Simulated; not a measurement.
# K2LiAlF6, a composed functional: a self-consistent calculation at fixed positions

Program: an electronic-structure code (development build), plane waves with its own PAW datasets. The cell matches entry 6000427 of the Crystallography Open Database, at 0.994 times its volume per atom.

## Input

Lengths are in Å, energies in eV and positions fractional. Keys for the starting density, mixing and convergence are left out.

```yaml
crystal:
  lattice:
    - [0.0, 3.912987, 3.912987]
    - [3.912987, 0.0, 3.912987]
    - [3.912987, 3.912987, 0.0]
  atoms:
    - { symbol: K, position: [0.25, 0.25, 0.25] }
    - { symbol: K, position: [0.75, 0.75, 0.75] }
    - { symbol: Li, position: [0.5, 0.5, 0.5] }
    - { symbol: Al, position: [0.0, 0.0, 0.0] }
    - { symbol: F, position: [0.7689, 0.2311, 0.2311] }
    - { symbol: F, position: [0.2311, 0.7689, 0.2311] }
    - { symbol: F, position: [0.2311, 0.7689, 0.7689] }
    - { symbol: F, position: [0.7689, 0.2311, 0.7689] }
    - { symbol: F, position: [0.2311, 0.2311, 0.7689] }
    - { symbol: F, position: [0.7689, 0.7689, 0.2311] }
kpoints:
  mp_grid: { grid: [2, 2, 2], shift: [0, 0, 0] }
magnetization:
  spin_polarized: false
scf:
  occupations: { method: fermi_dirac }
hamiltonian:
  pseudopotentials: { kind: paw }
  xc:
    exchange: pbe
    correlation: pbe
    exx: { coeff: 0.362, omega: 0.154 }
total_charge: -1
basis:
  ecutwfc: 420
```

## Result

The hybrid ran on the mesh above. Its free energy and density were then corrected to a 4×4×4 mesh, by adding the change that a PBE run showed between the two meshes.

- Free energy: -8673.6743 eV per cell, -867.3674 eV per atom (its zero depends on the PAW datasets)
- Valence electrons: 67
- k-points at the start of the run: 3
- Spin: not polarised

Electrons near each atom are the smooth valence density's integral over a sphere (radii in Å: K 1.40, Li 1.40, Al 1.40, F 0.96). The spheres may overlap, only waves up to 11 Å⁻¹ are summed, and the values aren't ionic charges.

| Atom | Electrons |
|---|---|
| K 1 | 7.93 |
| K 2 | 7.93 |
| Li 3 | 3.11 |
| Al 4 | 4.84 |
| F 5 | 6.84 |
| F 6 | 6.84 |
| F 7 | 6.84 |
| F 8 | 6.84 |
| F 9 | 6.84 |
| F 10 | 6.84 |

Long-wave Fourier components of the smooth valence density, as its integral over the cell times exp(-iG·r), in electrons:

| h k l | d, Å | Re | Im |
|---|---|---|---|
| 0 0 1 | 4.518 | 3.56 | 0.00 |
| 0 1 0 | 4.518 | 3.56 | 0.00 |
| 1 0 0 | 4.518 | 3.56 | 0.00 |
| 1 1 1 | 4.518 | 3.56 | 0.00 |
| 0 1 1 | 3.913 | 3.36 | 0.00 |
| 1 0 1 | 3.913 | 3.36 | 0.00 |
| 1 1 0 | 3.913 | 3.36 | 0.00 |
| 0 1 -1 | 2.767 | 1.35 | 0.00 |
| 1 0 -1 | 2.767 | 1.35 | 0.00 |
| 1 1 2 | 2.767 | 1.35 | 0.00 |
| 1 -1 0 | 2.767 | 1.35 | 0.00 |
| 1 2 1 | 2.767 | 1.35 | 0.00 |
| 2 1 1 | 2.767 | 1.35 | 0.00 |
| 1 1 -1 | 2.360 | -2.62 | 0.00 |

This state isn't known to be the ground state.
